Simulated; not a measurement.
# Li3LaTl2, a composed functional: a self-consistent calculation at fixed positions

Program: an electronic-structure code (development build), plane waves with its own PAW datasets. The cell is a known structure type with other elements put in, at an estimated volume. It was generated, and needn't be a real material.

## Input

Lengths are in Å, energies in eV and positions fractional. Keys for the starting density, mixing and convergence are left out.

```yaml
crystal:
  lattice:
    - [4.58951, 0.0, 0.0]
    - [-2.294755, 3.974637, 0.0]
    - [0.0, 0.0, 7.364206]
  atoms:
    - { symbol: Li, position: [0.3333, 0.6667, 0.646] }
    - { symbol: Li, position: [0.6667, 0.3333, 0.354] }
    - { symbol: Li, position: [0.0, 0.0, 0.5] }
    - { symbol: La, position: [0.0, 0.0, 0.0] }
    - { symbol: Tl, position: [0.3333, 0.6667, 0.25575] }
    - { symbol: Tl, position: [0.6667, 0.3333, 0.74425] }
kpoints:
  mp_grid: { grid: [5, 5, 3], shift: [0.0, 0.0, 0.0] }
magnetization:
  spin_polarized: false
scf:
  occupations: { method: fermi_dirac }
  lower_state_search: "off"
hamiltonian:
  pseudopotentials: { kind: paw }
  xc:
    exchange: { pbe: { weight: 1.0, kappa: 0.734, mu: 0.2763 } }
    correlation: pbesol
basis:
  ecutwfc: 420
```

## Result

- Free energy: -30030.9332 eV per cell, -5005.1555 eV per atom (its zero depends on the PAW datasets)
- Energy extrapolated to zero smearing: -30030.8447 eV per cell
- Valence electrons: 46
- k-points at the start of the run: 24
- Spin: not polarised

Electrons near each atom are the smooth valence density's integral over a sphere (radii in Å: Li 1.40, La 1.40, Tl 1.40). The spheres may overlap, only waves up to 11 Å⁻¹ are summed, and the values aren't ionic charges.

| Atom | Electrons |
|---|---|
| Li 1 | 2.78 |
| Li 2 | 2.78 |
| Li 3 | 2.60 |
| La 4 | 8.22 |
| Tl 5 | 11.45 |
| Tl 6 | 11.45 |

Long-wave Fourier components of the smooth valence density, as its integral over the cell times exp(-iG·r), in electrons:

| h k l | d, Å | Re | Im |
|---|---|---|---|
| 0 0 1 | 7.364 | 2.26 | 0.00 |
| 1 0 0 | 3.975 | -3.03 | 0.00 |
| 0 1 0 | 3.975 | -3.03 | 0.00 |
| 1 -1 0 | 3.975 | -3.05 | 0.00 |
| 0 0 2 | 3.682 | -10.4 | 0.00 |
| 1 0 1 | 3.498 | -6.61 | 0.00 |
| 1 0 -1 | 3.498 | 15.6 | 0.00 |
| 0 1 1 | 3.498 | 15.6 | 0.00 |
| 0 1 -1 | 3.498 | -6.61 | 0.00 |
| 1 -1 1 | 3.498 | 15.6 | 0.00 |
| 1 -1 -1 | 3.498 | -6.61 | 0.00 |
| 1 0 2 | 2.701 | 9.32 | 0.00 |
| 1 0 -2 | 2.701 | 13.7 | 0.00 |
| 0 1 2 | 2.701 | 13.7 | 0.00 |

This state isn't known to be the ground state.
